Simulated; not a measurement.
# Ni4Ta2Ga2F, BLYP: a self-consistent calculation at fixed positions

Program: an electronic-structure code (development build), plane waves with its own PAW datasets. The cell is a crystal's, with a point defect. It was generated, and needn't be a real material.

## Input

Lengths are in Å, energies in eV and positions fractional. Keys for the starting density, mixing and convergence are left out.

```yaml
crystal:
  lattice:
    - [-3.18906, 6.25158, 3.109394]
    - [3.148347, -0.01743, 3.103541]
    - [3.122147, 3.087948, 0.00877]
  atoms:
    - { symbol: Ni, position: [0.140074, 0.371971, 0.294581] }
    - { symbol: Ni, position: [0.638894, 0.878551, 0.247568] }
    - { symbol: Ni, position: [0.35948, 0.153136, 0.729969] }
    - { symbol: Ni, position: [0.865917, 0.644345, 0.77723] }
    - { symbol: Ta, position: [0.226506, 0.747893, 0.489105] }
    - { symbol: Ta, position: [0.753937, 0.295869, 0.505886] }
    - { symbol: Ga, position: [0.987228, 0.979589, 0.989144] }
    - { symbol: Ga, position: [0.486067, 0.465748, 0.04378] }
    - { symbol: F, position: [0.662997, 0.653927, 0.105206] }
kpoints:
  mp_grid: { grid: [3, 5, 5], shift: [0.0, 0.5, 0.5] }
magnetization:
  spin_polarized: false
scf:
  occupations: { method: cold, width: 0.1033 }
  lower_state_search: "off"
hamiltonian:
  pseudopotentials: { kind: paw }
  xc: blyp
total_charge: 1
basis:
  ecutwfc: 420
```

## Result

- Free energy: -51709.9491 eV per cell, -5745.5499 eV per atom (its zero depends on the PAW datasets)
- Energy extrapolated to zero smearing: -51709.9474 eV per cell
- Valence electrons: 130
- k-points at the start of the run: 38
- Spin: not polarised

Electrons near each atom are the smooth valence density's integral over a sphere (radii in Å: Ni 1.38, Ta 1.40, Ga 1.40, F 0.96). The spheres may overlap, only waves up to 11 Å⁻¹ are summed, and the values aren't ionic charges.

| Atom | Electrons |
|---|---|
| Ni 1 | 17.82 |
| Ni 2 | 20.16 |
| Ni 3 | 17.64 |
| Ni 4 | 18.13 |
| Ta 5 | 11.04 |
| Ta 6 | 11.18 |
| Ga 7 | 12.17 |
| Ga 8 | 12.71 |
| F 9 | 7.58 |

Long-wave Fourier components of the smooth valence density, as its integral over the cell times exp(-iG·r), in electrons:

| h k l | d, Å | Re | Im |
|---|---|---|---|
| 1 0 0 | 7.243 | -1.01 | 5.10 |
| 0 1 1 | 3.772 | 4.44 | 13.1 |
| 0 1 0 | 3.748 | -5.76 | 3.17 |
| 1 0 1 | 3.735 | -0.57 | 16.4 |
| 2 0 0 | 3.621 | -8.22 | -3.45 |
| 1 -1 0 | 3.617 | 19.3 | -4.59 |
| 1 1 1 | 3.590 | 3.40 | 0.69 |
| 0 0 1 | 3.577 | 5.03 | -5.47 |
| 1 -1 -1 | 3.145 | -18.4 | -2.24 |
| 2 0 1 | 3.111 | -26.5 | 5.79 |
| 1 1 0 | 3.101 | -26.5 | 3.46 |
| 2 -1 0 | 2.889 | -3.05 | 2.78 |
| 1 0 -1 | 2.854 | -5.26 | 3.95 |
| 2 1 1 | 2.851 | -2.16 | -6.72 |

This state isn't known to be the ground state.
